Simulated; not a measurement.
# Zn2Pd2, PBE: a self-consistent calculation at fixed positions

Program: an electronic-structure code (development build), plane waves with its own PAW datasets. The cell is strained, with displaced atoms. It was generated, and needn't be a real material.

## Input

Lengths are in Å, energies in eV and positions fractional. Keys for the starting density, mixing and convergence are left out.

```yaml
crystal:
  lattice:
    - [4.034896, -0.047407, -0.080936]
    - [-0.047407, 4.114925, -0.039146]
    - [-0.066052, -0.031947, 3.335399]
  atoms:
    - { symbol: Zn, position: [0.989822, 0.498205, 0.486293] }
    - { symbol: Zn, position: [0.461728, 0.983223, 0.557958] }
    - { symbol: Pd, position: [0.065191, 0.96549, 0.972815] }
    - { symbol: Pd, position: [0.454018, 0.436976, 0.956096] }
kpoints:
  mp_grid: { grid: [5, 5, 5], shift: [0.5, 0.5, 0.0] }
magnetization:
  spin_polarized: false
scf:
  occupations: { method: fermi_dirac, width: 0.0308 }
  lower_state_search: "off"
hamiltonian:
  pseudopotentials: { kind: paw }
  xc: pbe
basis:
  ecutwfc: 420
```

## Result

- Free energy: -20584.0762 eV per cell, -5146.0191 eV per atom (its zero depends on the PAW datasets)
- Energy extrapolated to zero smearing: -20584.0754 eV per cell
- Valence electrons: 60
- k-points at the start of the run: 63
- Spin: not polarised

Electrons near each atom are the smooth valence density's integral over a sphere (radii in Å: Zn 1.40, Pd 1.40). The spheres may overlap, only waves up to 11 Å⁻¹ are summed, and the values aren't ionic charges.

| Atom | Electrons |
|---|---|
| Zn 1 | 11.54 |
| Zn 2 | 11.97 |
| Pd 3 | 17.71 |
| Pd 4 | 17.62 |

Long-wave Fourier components of the smooth valence density, as its integral over the cell times exp(-iG·r), in electrons:

| h k l | d, Å | Re | Im |
|---|---|---|---|
| 0 1 0 | 4.114 | 0.71 | -1.50 |
| 1 0 0 | 4.032 | -0.33 | -11.3 |
| 0 0 1 | 3.333 | 7.34 | 8.03 |
| 1 -1 0 | 2.914 | 4.02 | -9.49 |
| 1 1 0 | 2.846 | 3.73 | 1.54 |
| 1 0 -1 | 2.621 | -3.10 | -1.20 |
| 0 1 -1 | 2.615 | 0.89 | -4.86 |
| 0 1 1 | 2.565 | 1.69 | 0.24 |
| 1 0 1 | 2.520 | 1.31 | -9.73 |
| 1 1 -1 | 2.211 | 27.8 | 4.76 |
| 1 -1 -1 | 2.210 | 26.7 | -6.18 |
| 1 -1 1 | 2.178 | 29.1 | -2.86 |
| 1 1 1 | 2.120 | 25.9 | 7.35 |
| 0 2 0 | 2.057 | 25.3 | 10.2 |

This state isn't known to be the ground state.
